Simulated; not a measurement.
# O2Yb2Se, r2SCAN: a self-consistent calculation at fixed positions

Program: an electronic-structure code (development build), plane waves with its own PAW datasets. The cell is a known structure type with other elements put in, at an estimated volume. It was generated, and needn't be a real material.

## Input

Lengths are in Å, energies in eV and positions fractional. Keys for the starting density, mixing and convergence are left out.

```yaml
crystal:
  lattice:
    - [3.733346, 0.0, 0.0]
    - [-1.866673, 3.233174, 0.0]
    - [0.0, 0.0, 6.635099]
  atoms:
    - { symbol: O, position: [0.3333, 0.6667, 0.62] }
    - { symbol: O, position: [0.6667, 0.3333, 0.38] }
    - { symbol: Yb, position: [0.3333, 0.6667, 0.29] }
    - { symbol: Yb, position: [0.6667, 0.3333, 0.71] }
    - { symbol: Se, position: [0.0, 0.0, 0.0] }
kpoints:
  mp_grid: { grid: [6, 6, 3], shift: [0.0, 0.0, 0.0] }
magnetization:
  spin_polarized: false
scf:
  occupations: { method: fermi_dirac }
  lower_state_search: standard
hamiltonian:
  pseudopotentials: { kind: paw }
  xc: r2scan
basis:
  ecutwfc: 500
```

## Result

- Free energy: -34236.0865 eV per cell, -6847.2173 eV per atom (its zero depends on the PAW datasets)
- Energy extrapolated to zero smearing: -34235.8889 eV per cell
- Valence electrons: 76
- k-points at the start of the run: 34
- Spin: not polarised

Electrons near each atom are the smooth valence density's integral over a sphere (radii in Å: O 0.95, Yb 1.40, Se 1.40). The spheres may overlap, only waves up to 11 Å⁻¹ are summed, and the values aren't ionic charges.

| Atom | Electrons |
|---|---|
| O 1 | 5.77 |
| O 2 | 5.77 |
| Yb 3 | 22.16 |
| Yb 4 | 22.16 |
| Se 5 | 15.22 |

Long-wave Fourier components of the smooth valence density, as the integral over the cell of the density times exp(-iG·r), in electrons:

| h k l | d, Å | Re | Im |
|---|---|---|---|
| 0 0 1 | 6.635 | -4.47 | 0.00 |
| 0 0 2 | 3.317 | -18.1 | 0.00 |
| 0 1 0 | 3.233 | -10.4 | 0.00 |
| 1 0 0 | 3.233 | -10.4 | 0.00 |
| 1 -1 0 | 3.233 | -10.5 | 0.00 |
| 0 1 1 | 2.906 | 39.6 | 0.00 |
| 0 1 -1 | 2.906 | -3.62 | 0.00 |
| 1 0 1 | 2.906 | -3.62 | 0.00 |
| 1 0 -1 | 2.906 | 39.6 | 0.00 |
| 1 -1 1 | 2.906 | 39.6 | 0.00 |
| 1 -1 -1 | 2.906 | -3.60 | 0.00 |
| 0 1 2 | 2.316 | 15.6 | 0.00 |
| 0 1 -2 | 2.316 | 25.6 | 0.00 |
| 1 0 2 | 2.316 | 25.6 | 0.00 |

This state isn't known to be the ground state.
